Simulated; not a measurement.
# Tm2Si2, PBE: a self-consistent calculation at fixed positions

Program: an electronic-structure code (development build), plane waves with its own PAW datasets. The cell is a known structure type with other elements put in, then strained and with its atoms displaced. It was generated, and needn't be a real material.

## Input

Lengths are in Å, energies in eV and positions fractional. Keys for the starting density, mixing and convergence are left out.

```yaml
crystal:
  lattice:
    - [2.024492, 3.378099, -0.098417]
    - [-2.011703, 3.370715, -0.082354]
    - [-0.019412, -0.126125, 5.020181]
  atoms:
    - { symbol: Tm, position: [0.304807, 0.350014, 0.295469] }
    - { symbol: Tm, position: [0.674274, 0.665692, 0.716144] }
    - { symbol: Si, position: [0.039553, 0.979475, 0.972571] }
    - { symbol: Si, position: [0.014351, 0.989536, 0.515167] }
kpoints:
  mp_grid: { grid: [5, 5, 4], shift: [0.5, 0.0, 0.0] }
magnetization:
  spin_polarized: true
scf:
  occupations: { method: fermi_dirac }
hamiltonian:
  pseudopotentials: { kind: paw }
  xc: pbe
basis:
  ecutwfc: 420
```

## Result

- Free energy: -27092.8975 eV per cell, -6773.2244 eV per atom (its zero depends on the PAW datasets)
- Energy extrapolated to zero smearing: -27092.6871 eV per cell
- Valence electrons: 54
- k-points at the start of the run: 51
- Spin: collinear
- Total spin moment of the cell: about 3.2 μB

Electrons near each atom are the smooth valence density's integral over a sphere (radii in Å: Tm 1.40, Si 1.40). The spheres may overlap, only waves up to 11 Å⁻¹ are summed, and the values aren't ionic charges. The spin moments are the program's own, from other spheres that don't overlap.

| Atom | Electrons | Spin moment, μB |
|---|---|---|
| Tm 1 | 21.31 | 1.52 |
| Tm 2 | 21.45 | 1.52 |
| Si 3 | 3.79 | 0.01 |
| Si 4 | 4.26 | 0.03 |

Long-wave Fourier components of the smooth valence density, as its integral over the cell times exp(-iG·r), in electrons:

| h k l | d, Å | Re | Im |
|---|---|---|---|
| 0 0 1 | 5.015 | -9.75 | 1.08 |
| 1 0 0 | 3.468 | -10.4 | -1.46 |
| 0 1 0 | 3.458 | -15.4 | 1.28 |
| 1 1 0 | 3.371 | -15.5 | -0.55 |
| 1 0 -1 | 2.898 | 30.1 | 2.64 |
| 0 1 -1 | 2.874 | 28.9 | -0.61 |
| 1 1 -1 | 2.867 | -20.6 | -1.47 |
| 0 1 1 | 2.821 | -20.4 | 2.06 |
| 1 0 1 | 2.809 | -23.9 | -0.56 |
| 1 1 1 | 2.733 | 27.9 | -0.39 |
| 0 0 2 | 2.507 | -23.3 | 1.88 |
| 1 0 -2 | 2.065 | -1.91 | -0.33 |
| 1 1 -2 | 2.064 | 21.1 | 1.83 |
| 0 1 -2 | 2.050 | 2.03 | 0.07 |

This state isn't known to be the ground state. An open f shell has many self-consistent states, and a run often ends in a higher one.
